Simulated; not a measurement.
# Cd2Si4, PBEsol: a self-consistent calculation at fixed positions

Program: an electronic-structure code (development build), plane waves with its own PAW datasets. The cell is a known structure type with other elements put in, then strained and with its atoms displaced. It was generated, and needn't be a real material.

## Input

Lengths are in Å, energies in eV and positions fractional. Keys for the starting density, mixing and convergence are left out.

```yaml
crystal:
  lattice:
    - [-0.011765, 3.845909, -0.033202]
    - [3.971685, -0.011765, 0.055975]
    - [1.883066, 1.974545, -6.6335]
  atoms:
    - { symbol: Cd, position: [0.028291, 0.016221, 0.964329] }
    - { symbol: Cd, position: [0.761198, 0.286919, 0.505079] }
    - { symbol: Si, position: [0.394566, 0.426551, 0.170406] }
    - { symbol: Si, position: [0.192936, 0.695242, 0.659085] }
    - { symbol: Si, position: [0.342912, 0.830101, 0.348045] }
    - { symbol: Si, position: [0.571896, 0.581212, 0.822688] }
kpoints:
  mp_grid: { grid: [5, 5, 3], shift: [0.5, 0.0, 0.5] }
magnetization:
  spin_polarized: false
scf:
  occupations: { method: fermi_dirac }
  lower_state_search: "off"
hamiltonian:
  pseudopotentials: { kind: paw }
  xc: pbesol
basis:
  ecutwfc: 420
```

## Result

- Free energy: -18850.6247 eV per cell, -3141.7708 eV per atom (its zero depends on the PAW datasets)
- Energy extrapolated to zero smearing: -18850.5881 eV per cell
- Valence electrons: 56
- k-points at the start of the run: 38
- Spin: not polarised

Electrons near each atom are the smooth valence density's integral over a sphere (radii in Å: Cd 1.40, Si 1.40). The spheres may overlap, only waves up to 11 Å⁻¹ are summed, and the values aren't ionic charges.

| Atom | Electrons |
|---|---|
| Cd 1 | 18.82 |
| Cd 2 | 18.87 |
| Si 3 | 3.54 |
| Si 4 | 4.01 |
| Si 5 | 3.77 |
| Si 6 | 3.80 |

Long-wave Fourier components of the smooth valence density, as its integral over the cell times exp(-iG·r), in electrons:

| h k l | d, Å | Re | Im |
|---|---|---|---|
| 0 0 1 | 6.642 | -1.07 | 4.76 |
| 0 1 0 | 3.834 | 8.82 | -13.1 |
| 0 1 1 | 3.775 | 16.0 | 13.6 |
| 1 0 1 | 3.711 | 11.1 | -11.8 |
| 1 0 0 | 3.677 | 12.7 | 9.05 |
| 0 0 2 | 3.321 | 24.6 | 5.27 |
| 0 1 -1 | 2.999 | 15.4 | 8.49 |
| 1 0 2 | 2.928 | 14.6 | 16.5 |
| 0 1 2 | 2.915 | 8.86 | -8.06 |
| 1 0 -1 | 2.879 | 11.7 | -17.9 |
| 1 -1 0 | 2.770 | 0.07 | -2.71 |
| 1 1 1 | 2.755 | 0.67 | 3.97 |
| 1 -1 1 | 2.587 | 25.2 | 3.38 |
| 1 1 0 | 2.551 | 24.2 | -6.93 |

This state isn't known to be the ground state.
